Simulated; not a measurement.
# Ni2O4H2, PBE +U: a self-consistent calculation at fixed positions

Program: an electronic-structure code (development build), plane waves with its own PAW datasets. The cell is a known structure type with other elements put in, at an estimated volume. It was generated, and needn't be a real material.

## Input

Lengths are in Å, energies in eV and positions fractional. Keys for the starting density, mixing and convergence are left out.

```yaml
crystal:
  lattice:
    - [-3.85179659, 0.0, 0.0]
    - [0.0, 0.0, 3.04560591]
    - [0.0, 6.22557693, 1.52280295]
  symmetry: { detect: false, time_reversal: true }
  atoms:
    - { symbol: Ni, position: [0.75, 0.322, 0.356], spin: 2.0 }
    - { symbol: Ni, position: [0.25, 0.678, 0.644], spin: 2.0 }
    - { symbol: O, position: [0.75, 0.718, 0.564] }
    - { symbol: O, position: [0.25, 0.282, 0.436] }
    - { symbol: O, position: [0.75, 0.925, 0.15] }
    - { symbol: O, position: [0.25, 0.075, 0.85] }
    - { symbol: H, position: [0.0, 0.0, 0.0] }
    - { symbol: H, position: [0.5, 0.0, 0.0] }
kpoints:
  mp_grid: { grid: [5, 6, 3], shift: [0.5, 0.0, 0.0] }
magnetization:
  spin_polarized: true
scf:
  occupations: { method: fermi_dirac }
  lower_state_search: standard
hamiltonian:
  pseudopotentials: { kind: paw }
  xc: pbe
  hubbard:
    projectors: all-electron-ortho-atomic
    sites:
      - { species: Ni, l: d, u_eff: 2.05 }
      - { species: O, l: p, u_eff: 0.0 }
    v: [{ species: [Ni, O], l: [d, p], v: 1.28, r_cut: 2.387 }]
basis:
  ecutwfc: 420
```

## Result

- Free energy: -13976.5765 eV per cell, -1747.0721 eV per atom (its zero depends on the PAW datasets)
- Energy extrapolated to zero smearing: -13976.5420 eV per cell
- Valence electrons: 62
- k-points at the start of the run: 46
- Spin: collinear
- Total spin moment of the cell: about 0.0 μB

Electrons near each atom are the smooth valence density's integral over a sphere (radii in Å: Ni 1.38, O 0.95, H 0.66). The spheres may overlap, only waves up to 11 Å⁻¹ are summed, and the values aren't ionic charges. The spin moments are the program's own, from other spheres that don't overlap.

| Atom | Electrons | Spin moment, μB |
|---|---|---|
| Ni 1 | 18.10 | 0.80 |
| Ni 2 | 18.10 | -0.80 |
| O 3 | 5.59 | -0.02 |
| O 4 | 5.59 | 0.02 |
| O 5 | 5.65 | 0.02 |
| O 6 | 5.65 | -0.02 |
| H 7 | 0.63 | 0.00 |
| H 8 | 0.63 | 0.00 |

Long-wave Fourier components of the smooth valence density, as its integral over the cell times exp(-iG·r), in electrons:

| h k l | d, Å | Re | Im |
|---|---|---|---|
| 0 0 1 | 6.226 | -22.5 | 0.00 |
| 1 0 1 | 3.276 | 25.9 | 0.00 |
| 1 0 -1 | 3.276 | -25.9 | 0.00 |
| 0 0 2 | 3.113 | -1.99 | 0.00 |
| 0 1 0 | 2.958 | -4.55 | 0.00 |
| 0 1 1 | 2.958 | -4.55 | 0.00 |
| 0 1 -1 | 2.455 | 29.9 | 0.00 |
| 0 1 2 | 2.455 | 29.9 | 0.00 |
| 1 0 2 | 2.421 | -10.8 | 0.00 |
| 1 0 -2 | 2.421 | 10.8 | 0.00 |
| 1 1 0 | 2.346 | 10.8 | 0.00 |
| 1 -1 0 | 2.346 | -10.8 | 0.00 |
| 1 1 1 | 2.346 | -10.8 | 0.00 |
| 1 -1 -1 | 2.346 | 10.8 | 0.00 |

This state isn't known to be the ground state.
